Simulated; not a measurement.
# S2Ge2Zr2, PBE with spin-orbit coupling: a self-consistent calculation at fixed positions

Program: an electronic-structure code (development build), plane waves with its own PAW datasets. The cell is a known structure type with other elements put in, at an estimated volume. It was generated, and needn't be a real material.

## Input

Lengths are in Å, energies in eV and positions fractional. Keys for the starting density, mixing and convergence are left out.

```yaml
crystal:
  lattice:
    - [3.553351, 0.0, 0.0]
    - [0.0, 3.553351, 0.0]
    - [0.0, 0.0, 8.076254]
  atoms:
    - { symbol: S, position: [0.0, 0.5, 0.622] }
    - { symbol: S, position: [0.5, 0.0, 0.378] }
    - { symbol: Ge, position: [0.0, 0.0, 0.0] }
    - { symbol: Ge, position: [0.5, 0.5, 0.0] }
    - { symbol: Zr, position: [0.0, 0.5, 0.2725] }
    - { symbol: Zr, position: [0.5, 0.0, 0.7275] }
kpoints:
  mp_grid: { grid: [5, 5, 3], shift: [0.0, 0.0, 0.5] }
magnetization:
  noncollinear: true
  spin_orbit: true
scf:
  occupations: { method: gaussian, width: 0.048 }
hamiltonian:
  pseudopotentials: { kind: paw_fr }
  xc: pbe
basis:
  ecutwfc: 420
```

## Result

- Free energy: -18770.4246 eV per cell, -3128.4041 eV per atom (its zero depends on the PAW datasets)
- Energy extrapolated to zero smearing: -18770.4215 eV per cell
- Valence electrons: 64
- k-points at the start of the run: 12
- Spin: spinor wavefunctions, with every site's spin moment under 0.01 μB

Electrons near each atom are the smooth valence density's integral over a sphere (radii in Å: S 1.32, Ge 1.40, Zr 1.40). The spheres may overlap, only waves up to 11 Å⁻¹ are summed, and the values aren't ionic charges.

| Atom | Electrons |
|---|---|
| S 1 | 5.50 |
| S 2 | 5.50 |
| Ge 3 | 13.37 |
| Ge 4 | 13.37 |
| Zr 5 | 10.05 |
| Zr 6 | 10.05 |

Long-wave Fourier components of the smooth valence density, as its integral over the cell times exp(-iG·r), in electrons:

| h k l | d, Å | Re | Im |
|---|---|---|---|
| 0 0 1 | 8.076 | 15.6 | 0.00 |
| 0 0 2 | 4.038 | 7.56 | 0.00 |
| 0 1 1 | 3.252 | 0.00 | 8.62 |
| 0 1 -1 | 3.252 | 0.00 | -8.62 |
| 1 0 1 | 3.252 | 0.00 | -8.62 |
| 1 0 -1 | 3.252 | 0.00 | 8.62 |
| 0 0 3 | 2.692 | 25.0 | 0.00 |
| 0 1 2 | 2.668 | 0.00 | 1.45 |
| 0 1 -2 | 2.668 | 0.00 | -1.45 |
| 1 0 2 | 2.668 | 0.00 | -1.45 |
| 1 0 -2 | 2.668 | 0.00 | 1.45 |
| 1 1 0 | 2.513 | 4.40 | 0.00 |
| 1 -1 0 | 2.513 | 4.40 | 0.00 |
| 1 1 1 | 2.399 | 20.4 | 0.00 |

This state isn't known to be the ground state.
